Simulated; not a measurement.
# Ag3Ca3As3, a composed functional: a self-consistent calculation at fixed positions

Program: an electronic-structure code (development build), plane waves with its own PAW datasets. The cell is a slab in vacuum. It was generated, and needn't be a real material.

## Input

Lengths are in Å, energies in eV and positions fractional. Keys for the starting density, mixing and convergence are left out.

```yaml
crystal:
  lattice:
    - [4.374621, 0.0, 0.0]
    - [-0.173082, -7.175772, 0.0]
    - [0.0, 0.0, 15.841557]
  atoms:
    - { symbol: Ag, position: [0.018204, 0.668225, 0.292182] }
    - { symbol: Ag, position: [0.078511, 0.650332, 0.070005] }
    - { symbol: Ag, position: [0.04867, 0.087454, 0.210612] }
    - { symbol: Ca, position: [0.558726, 0.922955, 0.026596] }
    - { symbol: Ca, position: [0.593183, 0.013638, 0.3587] }
    - { symbol: Ca, position: [0.499449, 0.348736, 0.201437] }
    - { symbol: As, position: [0.129824, 0.329383, 0.341184] }
    - { symbol: As, position: [0.045409, 0.253523, 0.074155] }
    - { symbol: As, position: [0.589517, 0.798043, 0.206053] }
kpoints:
  mp_grid: { grid: [4, 3, 1], shift: [0.0, 0.5, 0.0] }
magnetization:
  spin_polarized: false
scf:
  occupations: { method: fermi_dirac, width: 0.0321 }
  lower_state_search: "off"
hamiltonian:
  pseudopotentials: { kind: paw }
  xc: { exchange: r2scan, correlation: pbe }
basis:
  ecutwfc: 500
```

## Result

- Free energy: -42869.3972 eV per cell, -4763.2664 eV per atom (its zero depends on the PAW datasets)
- Energy extrapolated to zero smearing: -42869.3869 eV per cell
- Valence electrons: 132
- k-points at the start of the run: 7
- Spin: not polarised

Electrons near each atom are the smooth valence density's integral over a sphere (radii in Å: Ag 1.40, Ca 1.40, As 1.40). The spheres may overlap, only waves up to 11 Å⁻¹ are summed, and the values aren't ionic charges.

| Atom | Electrons |
|---|---|
| Ag 1 | 18.05 |
| Ag 2 | 17.93 |
| Ag 3 | 18.18 |
| Ca 4 | 8.31 |
| Ca 5 | 8.35 |
| Ca 6 | 8.50 |
| As 7 | 14.06 |
| As 8 | 14.04 |
| As 9 | 14.07 |

Long-wave Fourier components of the smooth valence density, as its integral over the cell times exp(-iG·r), in electrons:

| h k l | d, Å | Re | Im |
|---|---|---|---|
| 0 0 1 | 15.842 | 32.2 | -95.9 |
| 0 0 2 | 7.921 | -29.9 | -18.4 |
| 0 1 0 | 7.176 | 4.06 | 3.22 |
| 0 1 1 | 6.537 | 3.25 | 3.48 |
| 0 1 -1 | 6.537 | 0.31 | 9.79 |
| 0 1 2 | 5.318 | -0.15 | -4.55 |
| 0 1 -2 | 5.318 | -7.94 | 1.77 |
| 0 0 3 | 5.280 | 18.1 | -0.93 |
| 1 0 0 | 4.373 | 34.1 | -13.3 |
| 0 1 3 | 4.253 | -17.9 | 11.5 |
| 0 1 -3 | 4.253 | -1.76 | -4.22 |
| 1 0 1 | 4.216 | 1.47 | -28.0 |
| 1 0 -1 | 4.216 | 18.6 | 20.7 |
| 0 0 4 | 3.960 | 8.22 | -25.7 |

This state isn't known to be the ground state.
